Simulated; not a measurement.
# CeMo2O6H2, PBE: a self-consistent calculation at fixed positions

Program: an electronic-structure code (development build), plane waves with its own PAW datasets. The cell is a known structure type with other elements put in, at an estimated volume. It was generated, and needn't be a real material.

## Input

Lengths are in Å, energies in eV and positions fractional. Keys for the starting density, mixing and convergence are left out.

```yaml
crystal:
  lattice:
    - [2.85581207, 4.94640831, 0.0]
    - [-2.85581207, 4.94640831, 0.0]
    - [0.0, 0.0, 5.63528104]
  atoms:
    - { symbol: Ce, position: [0.0, 0.0, 0.5], spin: 1.0 }
    - { symbol: Mo, position: [0.6667, 0.6666, 0.19839], spin: 2.0 }
    - { symbol: Mo, position: [0.3333, 0.3334, 0.80161], spin: 2.0 }
    - { symbol: O, position: [0.81417, 0.81413, 0.2762], spin: 0.0 }
    - { symbol: O, position: [0.3717, 0.81417, 0.2762], spin: 0.0 }
    - { symbol: O, position: [0.81413, 0.3717, 0.2762], spin: 0.0 }
    - { symbol: O, position: [0.6283, 0.18587, 0.7238], spin: 0.0 }
    - { symbol: O, position: [0.18587, 0.18583, 0.7238], spin: 0.0 }
    - { symbol: O, position: [0.18583, 0.6283, 0.7238], spin: 0.0 }
    - { symbol: H, position: [0.6667, 0.6666, 0.941], spin: 0.0 }
    - { symbol: H, position: [0.3333, 0.3334, 0.059], spin: 0.0 }
kpoints:
  mp_grid: { grid: [4, 4, 3], shift: [0.0, 0.0, 0.5] }
magnetization:
  spin_polarized: true
scf:
  occupations: { method: fermi_dirac, width: 0.0161 }
  lower_state_search: "off"
hamiltonian:
  pseudopotentials: { kind: paw }
  xc: pbe
basis:
  ecutwfc: 420
```

## Result

- Free energy: -19913.2381 eV per cell, -1810.2944 eV per atom (its zero depends on the PAW datasets)
- Energy extrapolated to zero smearing: -19913.2339 eV per cell
- Valence electrons: 78
- k-points at the start of the run: 17
- Spin: collinear
- Total spin moment of the cell: about 1.8 μB

Electrons near each atom are the smooth valence density's integral over a sphere (radii in Å: Ce 1.40, Mo 1.40, O 0.95, H 0.66). The spheres may overlap, only waves up to 11 Å⁻¹ are summed, and the values aren't ionic charges. The spin moments are the program's own, from other spheres that don't overlap.

| Atom | Electrons | Spin moment, μB |
|---|---|---|
| Ce 1 | 9.71 | 0.85 |
| Mo 2 | 17.38 | 0.08 |
| Mo 3 | 17.38 | 0.08 |
| O 4 | 6.20 | 0.00 |
| O 5 | 6.20 | 0.00 |
| O 6 | 6.21 | 0.00 |
| O 7 | 6.20 | 0.00 |
| O 8 | 6.20 | 0.00 |
| O 9 | 6.21 | 0.00 |
| H 10 | 0.87 | 0.00 |
| H 11 | 0.87 | 0.00 |

Long-wave Fourier components of the smooth valence density, as its integral over the cell times exp(-iG·r), in electrons:

| h k l | d, Å | Re | Im |
|---|---|---|---|
| 0 0 1 | 5.635 | -5.16 | 0.00 |
| 0 1 0 | 4.946 | -2.54 | 0.00 |
| 1 0 0 | 4.946 | -2.53 | 0.00 |
| 1 1 0 | 4.946 | -2.53 | 0.00 |
| 0 1 1 | 3.717 | 15.3 | 0.00 |
| 0 1 -1 | 3.717 | -35.7 | 0.00 |
| 1 1 1 | 3.717 | -35.7 | 0.00 |
| 1 1 -1 | 3.717 | 15.3 | 0.00 |
| 1 0 1 | 3.717 | 15.3 | 0.00 |
| 1 0 -1 | 3.717 | -35.7 | 0.00 |
| 1 2 0 | 2.856 | 12.8 | 0.00 |
| 1 -1 0 | 2.856 | 12.8 | 0.00 |
| 2 1 0 | 2.856 | 12.8 | 0.00 |
| 0 0 2 | 2.818 | -30.8 | 0.00 |

This state isn't known to be the ground state. An open f shell has many self-consistent states, and a run often ends in a higher one.
